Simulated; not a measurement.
# O8Ta2W2, a composed functional: a self-consistent calculation at fixed positions

Program: an electronic-structure code (development build), plane waves with its own PAW datasets. The cell is a known structure type with other elements put in, at an estimated volume. It was generated, and needn't be a real material.

## Input

Lengths are in Å, energies in eV and positions fractional. Keys for the starting density, mixing and convergence are left out.

```yaml
crystal:
  lattice:
    - [4.88334653, 0.0, 0.0]
    - [0.0, 5.83570051, 0.0]
    - [0.07733331, 0.0, 5.03472035]
  atoms:
    - { symbol: O, position: [0.2528, 0.3776, 0.108] }
    - { symbol: O, position: [0.7472, 0.3776, 0.392] }
    - { symbol: O, position: [0.7472, 0.6224, 0.892] }
    - { symbol: O, position: [0.2528, 0.6224, 0.608] }
    - { symbol: O, position: [0.21, 0.0987, 0.5568] }
    - { symbol: O, position: [0.79, 0.0987, 0.9432] }
    - { symbol: O, position: [0.79, 0.9013, 0.4432] }
    - { symbol: O, position: [0.21, 0.9013, 0.0568] }
    - { symbol: Ta, position: [0.5, 0.6804, 0.25] }
    - { symbol: Ta, position: [0.5, 0.3196, 0.75] }
    - { symbol: W, position: [0.0, 0.1815, 0.25] }
    - { symbol: W, position: [0.0, 0.8185, 0.75] }
kpoints:
  mp_grid: { grid: [4, 3, 4], shift: [0.5, 0.0, 0.0] }
magnetization:
  spin_polarized: false
scf:
  occupations: { method: fermi_dirac }
  lower_state_search: "off"
hamiltonian:
  pseudopotentials: { kind: paw }
  xc: { exchange: rpw86, correlation: pbe }
basis:
  ecutwfc: 420
```

## Result

- Free energy: -45513.9666 eV per cell, -3792.8305 eV per atom (its zero depends on the PAW datasets)
- Energy extrapolated to zero smearing: -45513.8147 eV per cell
- Valence electrons: 102
- k-points at the start of the run: 16
- Spin: not polarised

Electrons near each atom are the smooth valence density's integral over a sphere (radii in Å: O 0.95, Ta 1.40, W 1.40). The spheres may overlap, only waves up to 11 Å⁻¹ are summed, and the values aren't ionic charges.

| Atom | Electrons |
|---|---|
| O 1 | 5.83 |
| O 2 | 5.83 |
| O 3 | 5.83 |
| O 4 | 5.83 |
| O 5 | 5.81 |
| O 6 | 5.81 |
| O 7 | 5.81 |
| O 8 | 5.81 |
| Ta 9 | 11.09 |
| Ta 10 | 11.09 |
| W 11 | 13.52 |
| W 12 | 13.52 |

Long-wave Fourier components of the smooth valence density, as its integral over the cell times exp(-iG·r), in electrons:

| h k l | d, Å | Re | Im |
|---|---|---|---|
| 0 1 0 | 5.836 | 2.77 | 0.00 |
| 1 0 0 | 4.883 | 6.80 | 0.00 |
| 0 1 1 | 3.812 | -6.24 | 0.00 |
| 0 1 -1 | 3.812 | 6.24 | 0.00 |
| 1 1 0 | 3.745 | 18.4 | 0.00 |
| 1 -1 0 | 3.745 | 18.4 | 0.00 |
| 1 1 1 | 3.022 | -24.2 | 0.00 |
| 1 -1 1 | 3.022 | 24.2 | 0.00 |
| 1 1 -1 | 2.988 | 23.4 | 0.00 |
| 1 -1 -1 | 2.988 | -23.4 | 0.00 |
| 0 2 0 | 2.918 | -10.9 | 0.00 |
| 0 2 1 | 2.525 | -1.80 | 0.00 |
| 0 2 -1 | 2.525 | 1.80 | 0.00 |
| 0 0 2 | 2.517 | -6.77 | 0.00 |

This state isn't known to be the ground state.
